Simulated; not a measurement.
# Sn2Ca6H4, PBE: a self-consistent calculation at fixed positions

Program: an electronic-structure code (development build), plane waves with its own PAW datasets. The cell is strained, with displaced atoms. It was generated, and needn't be a real material.

## Input

Lengths are in Å, energies in eV and positions fractional. Keys for the starting density, mixing and convergence are left out.

```yaml
crystal:
  lattice:
    - [4.289914, 5.553869, 0.103379]
    - [4.39448, -5.635399, -0.027631]
    - [-0.044598, -0.060142, -5.243747]
  atoms:
    - { symbol: Sn, position: [0.707285, 0.29535, 0.744023] }
    - { symbol: Sn, position: [0.300606, 0.663041, 0.25484] }
    - { symbol: Ca, position: [0.124661, 0.884403, 0.790326] }
    - { symbol: Ca, position: [0.915613, 0.120467, 0.240586] }
    - { symbol: Ca, position: [0.591979, 0.822441, 0.768413] }
    - { symbol: Ca, position: [0.430516, 0.189481, 0.230887] }
    - { symbol: Ca, position: [0.817858, 0.562388, 0.293637] }
    - { symbol: Ca, position: [0.197037, 0.424417, 0.745707] }
    - { symbol: H, position: [0.155428, 0.162603, 0.03884] }
    - { symbol: H, position: [0.843865, 0.846701, 0.439425] }
    - { symbol: H, position: [0.837394, 0.866078, 0.019961] }
    - { symbol: H, position: [0.143138, 0.161651, 0.507876] }
kpoints:
  mp_grid: { grid: [3, 3, 4], shift: [0.0, 0.0, 0.5] }
magnetization:
  spin_polarized: false
scf:
  occupations: { method: fermi_dirac }
  lower_state_search: "off"
hamiltonian:
  pseudopotentials: { kind: paw }
  xc: pbe
basis:
  ecutwfc: 420
```

## Result

- Free energy: -23019.4991 eV per cell, -1918.2916 eV per atom (its zero depends on the PAW datasets)
- Energy extrapolated to zero smearing: -23019.4942 eV per cell
- Valence electrons: 92
- k-points at the start of the run: 18
- Spin: not polarised

Electrons near each atom are the smooth valence density's integral over a sphere (radii in Å: Sn 1.40, Ca 1.40, H 0.66). The spheres may overlap, only waves up to 11 Å⁻¹ are summed, and the values aren't ionic charges.

| Atom | Electrons |
|---|---|
| Sn 1 | 12.34 |
| Sn 2 | 12.32 |
| Ca 3 | 8.42 |
| Ca 4 | 8.61 |
| Ca 5 | 8.45 |
| Ca 6 | 8.46 |
| Ca 7 | 8.47 |
| Ca 8 | 8.48 |
| H 9 | 0.71 |
| H 10 | 0.66 |
| H 11 | 0.69 |
| H 12 | 0.68 |

Long-wave Fourier components of the smooth valence density, as its integral over the cell times exp(-iG·r), in electrons:

| h k l | d, Å | Re | Im |
|---|---|---|---|
| 0 1 0 | 6.923 | -3.74 | -2.60 |
| 1 0 0 | 6.796 | -0.09 | -0.69 |
| 1 -1 0 | 5.593 | -8.84 | 2.77 |
| 0 0 1 | 5.242 | 1.17 | -0.65 |
| 1 1 0 | 4.341 | 12.1 | 1.54 |
| 1 0 -1 | 4.208 | 4.83 | -1.36 |
| 0 1 1 | 4.180 | 7.49 | 2.87 |
| 0 1 -1 | 4.178 | 1.74 | -2.25 |
| 1 0 1 | 4.096 | -5.84 | -3.66 |
| 1 -1 -1 | 3.870 | 1.52 | 2.87 |
| 1 -1 1 | 3.781 | 0.24 | -2.10 |
| 0 2 0 | 3.461 | -12.4 | -1.87 |
| 1 -2 0 | 3.450 | 17.3 | -2.85 |
| 2 -1 0 | 3.403 | 16.1 | -1.95 |

This state isn't known to be the ground state.
